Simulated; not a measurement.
# O8Mn2W2, PBE +U: a self-consistent calculation at fixed positions

Program: an electronic-structure code (development build), plane waves with its own PAW datasets. The cell matches entry 8103833 of the Crystallography Open Database, at 1.042 times its volume per atom.

## Input

Lengths are in Å, energies in eV and positions fractional. Keys for the starting density, mixing and convergence are left out.

```yaml
crystal:
  lattice:
    - [4.88614822, 0.0, 0.0]
    - [0.0, 5.83904849, 0.0]
    - [0.07737753, 0.0, 5.03760868]
  atoms:
    - { symbol: O, position: [0.2528, 0.3776, 0.108] }
    - { symbol: O, position: [0.7472, 0.3776, 0.392] }
    - { symbol: O, position: [0.7472, 0.6224, 0.892] }
    - { symbol: O, position: [0.2528, 0.6224, 0.608] }
    - { symbol: O, position: [0.21, 0.0987, 0.5568] }
    - { symbol: O, position: [0.79, 0.0987, 0.9432] }
    - { symbol: O, position: [0.79, 0.9013, 0.4432] }
    - { symbol: O, position: [0.21, 0.9013, 0.0568] }
    - { symbol: Mn, position: [0.5, 0.6804, 0.25], spin: 4.5 }
    - { symbol: Mn, position: [0.5, 0.3196, 0.75], spin: -4.5 }
    - { symbol: W, position: [0.0, 0.1815, 0.25], spin: 1.0 }
    - { symbol: W, position: [0.0, 0.8185, 0.75], spin: -1.0 }
kpoints:
  mp_grid: { grid: [4, 3, 4], shift: [0.0, 0.0, 0.5] }
magnetization:
  spin_polarized: true
scf:
  occupations: { method: cold, width: 0.1567 }
hamiltonian:
  pseudopotentials: { kind: paw }
  xc: pbe
  hubbard:
    projectors: all-electron-ortho-atomic
    sites: [{ species: Mn, l: d, u_eff: 1.77 }]
basis:
  ecutwfc: 420
```

## Result

- Free energy: -33109.8950 eV per cell, -2759.1579 eV per atom (its zero depends on the PAW datasets)
- Energy extrapolated to zero smearing: -33109.8950 eV per cell
- Valence electrons: 106
- k-points at the start of the run: 16
- Spin: collinear
- Total spin moment of the cell: about 0.0 μB

Electrons near each atom are the smooth valence density's integral over a sphere (radii in Å: O 0.95, Mn 1.40, W 1.40). The spheres may overlap, only waves up to 11 Å⁻¹ are summed, and the values aren't ionic charges. The spin moments are the program's own, from other spheres that don't overlap.

| Atom | Electrons | Spin moment, μB |
|---|---|---|
| O 1 | 5.75 | 0.00 |
| O 2 | 5.75 | 0.00 |
| O 3 | 5.75 | 0.00 |
| O 4 | 5.75 | 0.00 |
| O 5 | 5.76 | -0.01 |
| O 6 | 5.76 | -0.01 |
| O 7 | 5.76 | 0.01 |
| O 8 | 5.76 | 0.01 |
| Mn 9 | 13.99 | 4.16 |
| Mn 10 | 13.99 | -4.16 |
| W 11 | 13.38 | -0.02 |
| W 12 | 13.38 | 0.02 |

Long-wave Fourier components of the smooth valence density, as its integral over the cell times exp(-iG·r), in electrons:

| h k l | d, Å | Re | Im |
|---|---|---|---|
| 0 1 0 | 5.839 | 0.37 | 0.00 |
| 1 0 0 | 4.886 | 0.55 | 0.00 |
| 0 1 1 | 3.814 | 0.14 | 0.00 |
| 0 1 -1 | 3.814 | -0.14 | 0.00 |
| 1 1 0 | 3.747 | 21.2 | 0.00 |
| 1 -1 0 | 3.747 | 21.2 | 0.00 |
| 1 1 1 | 3.024 | -30.9 | 0.00 |
| 1 -1 1 | 3.024 | 30.9 | 0.00 |
| 1 1 -1 | 2.990 | 30.1 | 0.00 |
| 1 -1 -1 | 2.990 | -30.1 | 0.00 |
| 0 2 0 | 2.920 | -15.8 | 0.00 |
| 0 2 1 | 2.526 | -7.88 | 0.00 |
| 0 2 -1 | 2.526 | 7.88 | 0.00 |
| 0 0 2 | 2.519 | -14.7 | 0.00 |

This state isn't known to be the ground state.
